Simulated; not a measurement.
# CsCdBr3, revPBE: a self-consistent calculation at fixed positions

Program: an electronic-structure code (development build), plane waves with its own PAW datasets. The cell is strained, with displaced atoms. It was generated, and needn't be a real material.

## Input

Lengths are in Å, energies in eV and positions fractional. Keys for the starting density, mixing and convergence are left out.

```yaml
crystal:
  lattice:
    - [5.536763, 0.010931, 0.026675]
    - [0.010931, 5.383342, -0.024285]
    - [0.026675, -0.024285, 5.449027]
  atoms:
    - { symbol: Cs, position: [0.978913, 0.004645, 0.013848] }
    - { symbol: Cd, position: [0.493305, 0.493196, 0.491886] }
    - { symbol: Br, position: [0.986182, 0.478797, 0.503778] }
    - { symbol: Br, position: [0.52139, 0.949636, 0.48696] }
    - { symbol: Br, position: [0.501177, 0.530454, 0.974689] }
kpoints:
  mp_grid: { grid: [3, 4, 4], shift: [0.0, 0.0, 0.0] }
magnetization:
  spin_polarized: false
scf:
  occupations: { method: fermi_dirac }
  lower_state_search: "off"
hamiltonian:
  pseudopotentials: { kind: paw }
  xc: revpbe
basis:
  ecutwfc: 420
```

## Result

- Free energy: -22306.6134 eV per cell, -4461.3227 eV per atom (its zero depends on the PAW datasets)
- Energy extrapolated to zero smearing: -22306.6131 eV per cell
- Valence electrons: 50
- k-points at the start of the run: 26
- Spin: not polarised

Electrons near each atom are the smooth valence density's integral over a sphere (radii in Å: Cs 1.40, Cd 1.40, Br 1.40). The spheres may overlap, only waves up to 11 Å⁻¹ are summed, and the values aren't ionic charges.

| Atom | Electrons |
|---|---|
| Cs 1 | 6.70 |
| Cd 2 | 18.67 |
| Br 3 | 6.13 |
| Br 4 | 6.19 |
| Br 5 | 6.14 |

Long-wave Fourier components of the smooth valence density, as its integral over the cell times exp(-iG·r), in electrons:

| h k l | d, Å | Re | Im |
|---|---|---|---|
| 1 0 0 | 5.537 | -16.6 | 1.35 |
| 0 0 1 | 5.449 | -16.6 | -0.87 |
| 0 1 0 | 5.383 | -16.6 | 1.09 |
| 1 0 1 | 3.902 | 15.7 | 0.51 |
| 1 1 0 | 3.867 | 15.7 | -0.74 |
| 1 0 -1 | 3.865 | 15.5 | 0.19 |
| 1 -1 0 | 3.852 | 15.9 | 3.50 |
| 0 1 -1 | 3.847 | 15.9 | 1.23 |
| 0 1 1 | 3.812 | 15.7 | -0.12 |
| 1 -1 1 | 3.165 | -1.42 | -0.76 |
| 1 1 1 | 3.154 | -1.12 | -0.47 |
| 1 1 -1 | 3.153 | -1.44 | 0.15 |
| 1 -1 -1 | 3.126 | -1.73 | -0.10 |
| 2 0 0 | 2.768 | 22.3 | 1.47 |

This state isn't known to be the ground state.
